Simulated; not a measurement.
# Li2O3Pr, a composed functional: a self-consistent calculation at fixed positions

Program: an electronic-structure code (development build), plane waves with its own PAW datasets. The cell is a known structure type with other elements put in, then strained and with its atoms displaced. It was generated, and needn't be a real material.

## Input

Lengths are in Å, energies in eV and positions fractional. Keys for the starting density, mixing and convergence are left out.

```yaml
crystal:
  lattice:
    - [-0.164861, 4.482615, -0.039974]
    - [4.940006, -2.418528, 0.050297]
    - [-0.022126, 0.031369, -3.420951]
  atoms:
    - { symbol: Li, position: [0.658497, 0.329252, 0.521632], spin: 0.0 }
    - { symbol: Li, position: [0.366547, 0.699847, 0.525224], spin: 0.0 }
    - { symbol: O, position: [0.542617, 0.041699, 0.011749], spin: 0.0 }
    - { symbol: O, position: [0.858507, 0.698875, 0.462364], spin: 0.0 }
    - { symbol: O, position: [0.124106, 0.320151, 0.468956], spin: 0.0 }
    - { symbol: Pr, position: [0.018022, 0.965821, 0.989436], spin: 2.0 }
kpoints:
  mp_grid: { grid: [3, 2, 3], shift: [0, 0, 0] }
magnetization:
  spin_polarized: true
scf:
  occupations: { method: cold, width: 0.0326 }
hamiltonian:
  pseudopotentials: { kind: paw }
  xc: { exchange: pbesol, correlation: pbesol, exx: { coeff: 0.089 } }
basis:
  ecutwfc: 420
```

## Result

The hybrid ran on the mesh above. Its free energy and density were then corrected to a 5×4×5 mesh, by adding the change that a PBEsol run showed between the two meshes.

- Free energy: -8948.7545 eV per cell, -1491.4591 eV per atom (its zero depends on the PAW datasets)
- Valence electrons: 37
- k-points at the start of the run: 10
- Spin: collinear
- Total spin moment of the cell: about 1.0 μB

Electrons near each atom are the smooth valence density's integral over a sphere (radii in Å: Li 1.40, O 0.95, Pr 1.40). The spheres may overlap, only waves up to 11 Å⁻¹ are summed, and the values aren't ionic charges. The spin moments are the program's own, from other spheres that don't overlap.

| Atom | Electrons | Spin moment, μB |
|---|---|---|
| Li 1 | 3.42 | 0.00 |
| Li 2 | 3.21 | 0.00 |
| O 3 | 5.63 | -0.06 |
| O 4 | 5.75 | -0.05 |
| O 5 | 5.58 | -0.09 |
| Pr 6 | 10.68 | 1.09 |

Long-wave Fourier components of the smooth valence density, as its integral over the cell times exp(-iG·r), in electrons:

| h k l | d, Å | Re | Im |
|---|---|---|---|
| 0 1 0 | 4.848 | 8.13 | 0.77 |
| 1 -1 0 | 4.179 | 4.75 | -1.99 |
| 1 0 0 | 3.953 | 7.01 | 1.06 |
| 0 0 1 | 3.420 | -2.17 | -1.48 |
| 0 1 -1 | 2.810 | 13.7 | -0.84 |
| 0 1 1 | 2.779 | 13.5 | 0.18 |
| 1 -2 0 | 2.715 | -4.85 | -4.68 |
| 1 -1 1 | 2.675 | -1.67 | -2.34 |
| 1 -1 -1 | 2.620 | -1.70 | -1.35 |
| 1 0 1 | 2.600 | -2.50 | -0.80 |
| 1 0 -1 | 2.573 | -3.11 | 0.97 |
| 1 1 0 | 2.533 | -3.42 | 1.94 |
| 0 2 0 | 2.424 | -0.90 | 0.85 |
| 2 -1 0 | 2.237 | 16.0 | -1.41 |

This state isn't known to be the ground state. An open f shell has many self-consistent states, and a run often ends in a higher one.
